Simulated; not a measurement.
# Mn2Ge2Ho2, r2SCAN: a self-consistent calculation at fixed positions

Program: an electronic-structure code (development build), plane waves with its own PAW datasets. The cell is a known structure type with other elements put in, at an estimated volume. It was generated, and needn't be a real material.

## Input

Lengths are in Å, energies in eV and positions fractional. Keys for the starting density, mixing and convergence are left out.

```yaml
crystal:
  lattice:
    - [4.393187, 0.0, 0.0]
    - [0.0, 4.393187, 0.0]
    - [0.0, 0.0, 7.301391]
  atoms:
    - { symbol: Mn, position: [0.0, 0.0, 0.0] }
    - { symbol: Mn, position: [0.5, 0.5, 0.0] }
    - { symbol: Ge, position: [0.0, 0.5, 0.667] }
    - { symbol: Ge, position: [0.5, 0.0, 0.333] }
    - { symbol: Ho, position: [0.0, 0.5, 0.206] }
    - { symbol: Ho, position: [0.5, 0.0, 0.794] }
kpoints:
  mp_grid: { grid: [4, 4, 3], shift: [0.0, 0.0, 0.0] }
magnetization:
  spin_polarized: false
scf:
  occupations: { method: gaussian, width: 0.0176 }
  lower_state_search: standard
hamiltonian:
  pseudopotentials: { kind: paw }
  xc: r2scan
basis:
  ecutwfc: 500
```

## Result

- Free energy: -39063.7496 eV per cell, -6510.6249 eV per atom (its zero depends on the PAW datasets)
- Energy extrapolated to zero smearing: -39063.7473 eV per cell
- Valence electrons: 100
- k-points at the start of the run: 26 (the crystal's symmetry wasn't imposed)
- Spin: not polarised

Electrons near each atom are the smooth valence density's integral over a sphere (radii in Å: Mn 1.40, Ge 1.40, Ho 1.40). The spheres may overlap, only waves up to 11 Å⁻¹ are summed, and the values aren't ionic charges.

| Atom | Electrons |
|---|---|
| Mn 1 | 14.41 |
| Mn 2 | 14.41 |
| Ge 3 | 12.56 |
| Ge 4 | 12.56 |
| Ho 5 | 19.10 |
| Ho 6 | 19.10 |

Long-wave Fourier components of the smooth valence density, as the integral over the cell of the density times exp(-iG·r), in electrons:

| h k l | d, Å | Re | Im |
|---|---|---|---|
| 0 0 1 | 7.301 | 25.6 | 0.00 |
| 0 1 1 | 3.764 | 0.00 | 10.9 |
| 0 1 -1 | 3.764 | 0.00 | -10.9 |
| 1 0 1 | 3.764 | 0.00 | -10.9 |
| 1 0 -1 | 3.764 | 0.00 | 10.9 |
| 0 0 2 | 3.651 | -13.4 | 0.00 |
| 1 1 0 | 3.107 | -26.0 | 0.00 |
| 1 -1 0 | 3.107 | -26.0 | 0.00 |
| 1 1 1 | 2.858 | 22.2 | 0.00 |
| 1 1 -1 | 2.858 | 22.2 | 0.00 |
| 1 -1 1 | 2.858 | 22.2 | 0.00 |
| 1 -1 -1 | 2.858 | 22.2 | 0.00 |
| 0 1 2 | 2.808 | 0.00 | 29.7 |
| 0 1 -2 | 2.808 | 0.00 | -29.7 |

This state isn't known to be the ground state. Spin polarisation was switched off, and a magnetic state may lie much lower.
